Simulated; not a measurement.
# P6Ni6Eu3, r2SCAN: a self-consistent calculation at fixed positions

Program: an electronic-structure code (development build), plane waves with its own PAW datasets. The cell is a slab in vacuum. It was generated, and needn't be a real material.

## Input

Lengths are in Å, energies in eV and positions fractional. Keys for the starting density, mixing and convergence are left out.

```yaml
crystal:
  lattice:
    - [3.863293, 0.0, 0.0]
    - [1.915407, -5.022574, 0.0]
    - [0.0, 0.0, 18.542606]
  atoms:
    - { symbol: P, position: [0.383928, 0.359416, 0.09174] }
    - { symbol: P, position: [0.104255, 0.686919, 0.295463] }
    - { symbol: P, position: [0.012503, 0.940362, 0.47313] }
    - { symbol: P, position: [0.457085, 0.951363, 0.144113] }
    - { symbol: P, position: [0.308945, 0.265214, 0.334432] }
    - { symbol: P, position: [0.256737, 0.544218, 0.543775] }
    - { symbol: Ni, position: [0.676122, 0.585786, 0.073884] }
    - { symbol: Ni, position: [0.488019, 0.911433, 0.269882] }
    - { symbol: Ni, position: [0.364826, 0.205586, 0.472194] }
    - { symbol: Ni, position: [0.158785, 0.745167, 0.180905] }
    - { symbol: Ni, position: [0.962456, 0.038459, 0.356224] }
    - { symbol: Ni, position: [0.865994, 0.311665, 0.551917] }
    - { symbol: Eu, position: [0.922536, 0.063785, 0.017357] }
    - { symbol: Eu, position: [0.855538, 0.340675, 0.200564] }
    - { symbol: Eu, position: [0.718696, 0.598224, 0.426063] }
kpoints:
  mp_grid: { grid: [5, 4, 1], shift: [0.0, 0.0, 0.0] }
magnetization:
  spin_polarized: false
scf:
  occupations: { method: fermi_dirac }
  lower_state_search: standard
hamiltonian:
  pseudopotentials: { kind: paw }
  xc: r2scan
basis:
  ecutwfc: 500
```

## Result

- Free energy: -65953.4742 eV per cell, -4396.8983 eV per atom (its zero depends on the PAW datasets)
- Energy extrapolated to zero smearing: -65953.2644 eV per cell
- Valence electrons: 189
- k-points at the start of the run: 11
- Spin: not polarised

Electrons near each atom are the smooth valence density's integral over a sphere (radii in Å: P 1.39, Ni 1.38, Eu 1.40). The spheres may overlap, only waves up to 11 Å⁻¹ are summed, and the values aren't ionic charges.

| Atom | Electrons |
|---|---|
| P 1 | 5.36 |
| P 2 | 5.31 |
| P 3 | 4.96 |
| P 4 | 5.32 |
| P 5 | 5.15 |
| P 6 | 4.82 |
| Ni 7 | 18.21 |
| Ni 8 | 18.29 |
| Ni 9 | 18.10 |
| Ni 10 | 18.35 |
| Ni 11 | 18.38 |
| Ni 12 | 17.84 |
| Eu 13 | 14.83 |
| Eu 14 | 14.96 |
| Eu 15 | 14.95 |

Long-wave Fourier components of the smooth valence density, as the integral over the cell of the density times exp(-iG·r), in electrons:

| h k l | d, Å | Re | Im |
|---|---|---|---|
| 0 0 1 | 18.543 | -23.8 | -93.4 |
| 0 0 2 | 9.271 | 23.3 | -13.8 |
| 0 0 3 | 6.181 | -19.5 | -10.5 |
| 0 1 0 | 5.023 | 6.62 | -9.66 |
| 0 1 1 | 4.848 | 14.9 | 13.5 |
| 0 1 -1 | 4.848 | -19.6 | 39.4 |
| 0 0 4 | 4.636 | 19.9 | -8.08 |
| 0 1 2 | 4.416 | -11.4 | -2.26 |
| 0 1 -2 | 4.416 | -17.7 | -58.2 |
| 0 1 3 | 3.898 | 35.4 | 17.2 |
| 0 1 -3 | 3.898 | 22.8 | -3.74 |
| 0 0 5 | 3.708 | 7.65 | -6.81 |
| 1 0 0 | 3.610 | 14.6 | 19.2 |
| 1 1 0 | 3.602 | 16.5 | -34.2 |

This state isn't known to be the ground state. Spin polarisation was switched off, and a magnetic state may lie much lower.
